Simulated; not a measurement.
# Al2V4O8, PBE +U: a self-consistent calculation at fixed positions

Program: an electronic-structure code (development build), plane waves with its own PAW datasets. The cell is strained, with displaced atoms. It was generated, and needn't be a real material.

## Input

Lengths are in Å, energies in eV and positions fractional. Keys for the starting density, mixing and convergence are left out.

```yaml
crystal:
  lattice:
    - [0.061647, 4.094443, 4.112915]
    - [4.173204, 0.030106, 4.144457]
    - [4.14318, 4.095961, 0.06013]
  atoms:
    - { symbol: Al, position: [0.978668, 0.038851, 0.98228], spin: 0.0 }
    - { symbol: Al, position: [0.283632, 0.207617, 0.280629], spin: 0.0 }
    - { symbol: V, position: [0.678847, 0.613772, 0.617768], spin: 2.0 }
    - { symbol: V, position: [0.14432, 0.580748, 0.629917], spin: -2.0 }
    - { symbol: V, position: [0.624287, 0.616647, 0.098784], spin: 2.0 }
    - { symbol: V, position: [0.585378, 0.122429, 0.644977], spin: -2.0 }
    - { symbol: O, position: [0.364013, 0.395986, 0.376768], spin: 0.0 }
    - { symbol: O, position: [0.368953, 0.865525, 0.87954], spin: 0.0 }
    - { symbol: O, position: [0.370511, 0.364518, 0.870684], spin: 0.0 }
    - { symbol: O, position: [0.849315, 0.400416, 0.856677], spin: 0.0 }
    - { symbol: O, position: [0.895203, 0.371196, 0.368035], spin: 0.0 }
    - { symbol: O, position: [0.866295, 0.880534, 0.898726], spin: 0.0 }
    - { symbol: O, position: [0.386045, 0.887136, 0.378232], spin: 0.0 }
    - { symbol: O, position: [0.919128, 0.846898, 0.368214], spin: 0.0 }
kpoints:
  mp_grid: { grid: [4, 4, 4], shift: [0.5, 0.5, 0.0] }
magnetization:
  spin_polarized: true
scf:
  occupations: { method: fermi_dirac }
hamiltonian:
  pseudopotentials: { kind: paw }
  xc: pbe
  hubbard:
    projectors: all-electron-ortho-atomic
    sites: [{ species: V, l: d, u_eff: 6.48 }]
basis:
  ecutwfc: 420
```

## Result

- Free energy: -17258.5976 eV per cell, -1232.7570 eV per atom (its zero depends on the PAW datasets)
- Energy extrapolated to zero smearing: -17258.5976 eV per cell
- Valence electrons: 106
- k-points at the start of the run: 32
- Spin: collinear
- Total spin moment of the cell: about 0.0 μB

Electrons near each atom are the smooth valence density's integral over a sphere (radii in Å: Al 1.40, V 1.40, O 0.95). The spheres may overlap, only waves up to 11 Å⁻¹ are summed, and the values aren't ionic charges. The spin moments are the program's own, from other spheres that don't overlap.

| Atom | Electrons | Spin moment, μB |
|---|---|---|
| Al 1 | 4.23 | 0.00 |
| Al 2 | 4.77 | 0.00 |
| V 3 | 13.29 | 1.32 |
| V 4 | 13.07 | -1.46 |
| V 5 | 12.97 | 1.99 |
| V 6 | 12.82 | -2.02 |
| O 7 | 5.97 | 0.01 |
| O 8 | 5.89 | -0.01 |
| O 9 | 5.84 | 0.01 |
| O 10 | 6.13 | 0.00 |
| O 11 | 5.78 | -0.01 |
| O 12 | 5.82 | 0.02 |
| O 13 | 5.91 | -0.01 |
| O 14 | 5.84 | 0.03 |

Long-wave Fourier components of the smooth valence density, as the integral over the cell of the density times exp(-iG·r), in electrons:

| h k l | d, Å | Re | Im |
|---|---|---|---|
| 1 1 1 | 4.795 | -6.97 | -17.4 |
| 0 1 0 | 4.748 | -16.6 | 11.3 |
| 0 0 1 | 4.702 | -11.3 | 15.1 |
| 1 0 0 | 4.700 | -12.7 | 11.6 |
| 0 1 1 | 4.127 | 4.54 | 0.35 |
| 1 1 0 | 4.098 | -6.74 | -0.22 |
| 1 0 1 | 4.080 | -3.85 | 0.71 |
| 1 2 1 | 2.941 | 0.08 | 10.3 |
| 1 1 2 | 2.912 | 1.48 | 0.51 |
| 2 1 1 | 2.901 | 1.04 | 9.30 |
| 1 -1 0 | 2.890 | 0.47 | -3.95 |
| 0 1 -1 | 2.881 | 0.18 | 3.53 |
| 1 0 -1 | 2.876 | 0.01 | 5.16 |
| 1 2 2 | 2.506 | 10.5 | -10.7 |

This state isn't known to be the ground state.
